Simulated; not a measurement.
# Be2LiYbAu2, PBE0: a self-consistent calculation at fixed positions

Program: an electronic-structure code (development build), plane waves with its own PAW datasets. The cell is a crystal's, with a point defect. It was generated, and needn't be a real material.

## Input

Lengths are in Å, energies in eV and positions fractional. Keys for the starting density, mixing and convergence are left out.

```yaml
crystal:
  lattice:
    - [4.082245, -0.096327, -0.080933]
    - [-2.124544, 3.607333, 0.034808]
    - [-0.131296, -0.010599, 6.743837]
  atoms:
    - { symbol: Be, position: [0.341612, 0.678811, 0.9992] }
    - { symbol: Be, position: [0.667461, 0.319557, 0.502511] }
    - { symbol: Li, position: [0.988668, 0.98452, 0.15682] }
    - { symbol: Yb, position: [0.977933, 0.010544, 0.668819] }
    - { symbol: Au, position: [0.337253, 0.661031, 0.389517] }
    - { symbol: Au, position: [0.662794, 0.328774, 0.886444] }
kpoints:
  mp_grid: { grid: [3, 3, 2], shift: [0, 0, 0] }
magnetization:
  spin_polarized: false
scf:
  occupations: { method: fermi_dirac }
hamiltonian:
  pseudopotentials: { kind: paw }
  xc: pbe0
basis:
  ecutwfc: 420
```

## Result

The hybrid ran on the mesh above. Its free energy and density were then corrected to a 5×5×3 mesh, by adding the change that a PBE run showed between the two meshes.

- Free energy: -40481.0690 eV per cell, -6746.8448 eV per atom (its zero depends on the PAW datasets)
- Valence electrons: 69
- k-points at the start of the run: 10
- Spin: not polarised

Electrons near each atom are the smooth valence density's integral over a sphere (radii in Å: Be 1.31, Li 1.40, Yb 1.40, Au 1.40). The spheres may overlap, only waves up to 11 Å⁻¹ are summed, and the values aren't ionic charges.

| Atom | Electrons |
|---|---|
| Be 1 | 1.72 |
| Be 2 | 1.93 |
| Li 3 | 2.77 |
| Yb 4 | 22.36 |
| Au 5 | 17.95 |
| Au 6 | 18.05 |

Long-wave Fourier components of the smooth valence density, as its integral over the cell times exp(-iG·r), in electrons:

| h k l | d, Å | Re | Im |
|---|---|---|---|
| 0 0 1 | 6.740 | -9.48 | 17.2 |
| 1 -1 0 | 3.611 | 6.15 | 4.04 |
| 0 1 0 | 3.556 | 5.98 | -1.49 |
| 1 0 0 | 3.467 | 5.22 | 2.71 |
| 0 0 2 | 3.370 | -4.43 | 8.47 |
| 1 -1 -1 | 3.227 | -18.6 | -29.9 |
| 0 1 -1 | 3.151 | -21.4 | -27.9 |
| 1 -1 1 | 3.141 | 3.32 | -4.73 |
| 0 1 1 | 3.139 | 8.14 | -0.81 |
| 1 0 -1 | 3.129 | 8.25 | 0.79 |
| 1 0 1 | 3.039 | -21.9 | 26.2 |
| 1 -1 -2 | 2.505 | -12.1 | 21.8 |
| 1 0 -2 | 2.461 | -11.8 | 22.0 |
| 0 1 -2 | 2.452 | -9.51 | 23.9 |

This state isn't known to be the ground state.
